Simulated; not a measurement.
# LiO5B3Eu4, r2SCAN: a self-consistent calculation at fixed positions

Program: an electronic-structure code (development build), plane waves with its own PAW datasets. The cell is a crystal's, with a point defect. It was generated, and needn't be a real material.

## Input

Lengths are in Å, energies in eV and positions fractional. Keys for the starting density, mixing and convergence are left out.

```yaml
crystal:
  lattice:
    - [-3.74857, 4.019494, 3.633057]
    - [3.898811, -3.97761, 3.741414]
    - [3.523203, 3.752243, -3.591173]
  atoms:
    - { symbol: Li, position: [0.000326, 0.992241, 0.984225] }
    - { symbol: O, position: [0.006769, 0.328454, 0.315665] }
    - { symbol: O, position: [0.311332, 0.005911, 0.306001] }
    - { symbol: O, position: [0.657279, 0.999738, 0.667108] }
    - { symbol: O, position: [0.3144, 0.300113, 0.98622] }
    - { symbol: O, position: [0.687033, 0.698977, 0.017847] }
    - { symbol: B, position: [0.997958, 0.501656, 0.471117] }
    - { symbol: B, position: [0.500491, 0.987187, 0.485434] }
    - { symbol: B, position: [0.501442, 0.522831, 0.008529] }
    - { symbol: Eu, position: [0.471023, 0.458991, 0.471178] }
    - { symbol: Eu, position: [0.503885, 0.990398, 0.999386] }
    - { symbol: Eu, position: [0.042019, 0.034519, 0.519774] }
    - { symbol: Eu, position: [0.005942, 0.491707, 0.004621] }
kpoints:
  mp_grid: { grid: [4, 4, 4], shift: [0.5, 0.5, 0.5] }
magnetization:
  spin_polarized: false
scf:
  occupations: { method: fermi_dirac }
  lower_state_search: standard
hamiltonian:
  pseudopotentials: { kind: paw }
  xc: r2scan
basis:
  ecutwfc: 500
```

## Result

- Free energy: -38614.4913 eV per cell, -2970.3455 eV per atom (its zero depends on the PAW datasets)
- Energy extrapolated to zero smearing: -38614.1918 eV per cell
- Valence electrons: 110
- k-points at the start of the run: 32
- Spin: not polarised

Electrons near each atom are the smooth valence density's integral over a sphere (radii in Å: Li 1.40, O 0.95, B 1.15, Eu 1.40). The spheres may overlap, only waves up to 11 Å⁻¹ are summed, and the values aren't ionic charges.

| Atom | Electrons |
|---|---|
| Li 1 | 2.57 |
| O 2 | 5.96 |
| O 3 | 5.75 |
| O 4 | 5.92 |
| O 5 | 5.78 |
| O 6 | 5.88 |
| B 7 | 3.76 |
| B 8 | 4.26 |
| B 9 | 4.26 |
| Eu 10 | 14.77 |
| Eu 11 | 14.75 |
| Eu 12 | 14.79 |
| Eu 13 | 14.75 |

Long-wave Fourier components of the smooth valence density, as its integral over the cell times exp(-iG·r), in electrons:

| h k l | d, Å | Re | Im |
|---|---|---|---|
| 1 -1 0 | 5.526 | 3.59 | 5.28 |
| 1 0 0 | 5.379 | -3.91 | -7.05 |
| 0 1 0 | 5.335 | 4.87 | -10.5 |
| 0 1 -1 | 5.310 | -3.18 | 1.65 |
| 0 0 1 | 5.206 | 4.23 | -7.12 |
| 1 0 -1 | 5.120 | 3.64 | 6.97 |
| 1 -1 1 | 3.880 | -30.1 | 2.58 |
| 1 -1 -1 | 3.704 | -21.7 | 0.01 |
| 1 1 -1 | 3.685 | -29.1 | -1.15 |
| 1 -2 1 | 3.190 | -10.6 | -0.58 |
| 2 -1 0 | 3.170 | -11.2 | -1.66 |
| 1 -2 0 | 3.143 | -7.58 | 0.72 |
| 0 2 -1 | 3.096 | -11.3 | -1.55 |
| 1 0 1 | 3.089 | -9.48 | 2.01 |

This state isn't known to be the ground state.
